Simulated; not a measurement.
# Ce2Au2Ca2, PBE: a self-consistent calculation at fixed positions

Program: an electronic-structure code (development build), plane waves with its own PAW datasets. The cell is a known structure type with other elements put in, then strained and with its atoms displaced. It was generated, and needn't be a real material.

## Input

Lengths are in Å, energies in eV and positions fractional. Keys for the starting density, mixing and convergence are left out.

```yaml
crystal:
  lattice:
    - [2.326098, 4.045274, -0.041166]
    - [-2.383718, 4.078542, -0.067497]
    - [0.044678, -0.106454, 8.142904]
  atoms:
    - { symbol: Ce, position: [0.953712, 0.042524, 0.236878] }
    - { symbol: Ce, position: [0.014967, 0.016951, 0.75421] }
    - { symbol: Au, position: [0.358851, 0.323647, 0.005652] }
    - { symbol: Au, position: [0.630991, 0.656959, 0.502456] }
    - { symbol: Ca, position: [0.339532, 0.322285, 0.448475] }
    - { symbol: Ca, position: [0.688252, 0.663938, 0.96132] }
kpoints:
  mp_grid: { grid: [5, 5, 3], shift: [0.0, 0.5, 0.5] }
magnetization:
  spin_polarized: false
scf:
  occupations: { method: fermi_dirac }
  lower_state_search: "off"
hamiltonian:
  pseudopotentials: { kind: paw }
  xc: pbe
basis:
  ecutwfc: 420
```

## Result

- Free energy: -43084.0666 eV per cell, -7180.6778 eV per atom (its zero depends on the PAW datasets)
- Energy extrapolated to zero smearing: -43083.7420 eV per cell
- Valence electrons: 82
- k-points at the start of the run: 38
- Spin: not polarised

Electrons near each atom are the smooth valence density's integral over a sphere (radii in Å: Ce 1.40, Au 1.40, Ca 1.40). The spheres may overlap, only waves up to 11 Å⁻¹ are summed, and the values aren't ionic charges.

| Atom | Electrons |
|---|---|
| Ce 1 | 9.35 |
| Ce 2 | 9.32 |
| Au 3 | 17.96 |
| Au 4 | 17.93 |
| Ca 5 | 8.76 |
| Ca 6 | 8.78 |

Long-wave Fourier components of the smooth valence density, as its integral over the cell times exp(-iG·r), in electrons:

| h k l | d, Å | Re | Im |
|---|---|---|---|
| 0 0 1 | 8.140 | 1.33 | -1.03 |
| 0 1 0 | 4.099 | -7.74 | -3.75 |
| 0 0 2 | 4.070 | 27.2 | 5.26 |
| 1 1 0 | 4.061 | -3.70 | -1.76 |
| 1 0 0 | 4.049 | -12.1 | 1.27 |
| 0 1 -1 | 3.695 | 6.35 | -13.2 |
| 1 1 -1 | 3.672 | -7.28 | 15.2 |
| 1 0 -1 | 3.631 | 3.60 | -10.2 |
| 0 1 1 | 3.628 | -3.15 | -12.3 |
| 1 0 1 | 3.620 | 0.79 | -8.36 |
| 1 1 1 | 3.596 | 2.64 | 15.4 |
| 0 1 -2 | 2.921 | -24.3 | 3.79 |
| 1 1 -2 | 2.913 | -20.6 | 3.17 |
| 1 0 -2 | 2.876 | -27.2 | 1.92 |

This state isn't known to be the ground state.
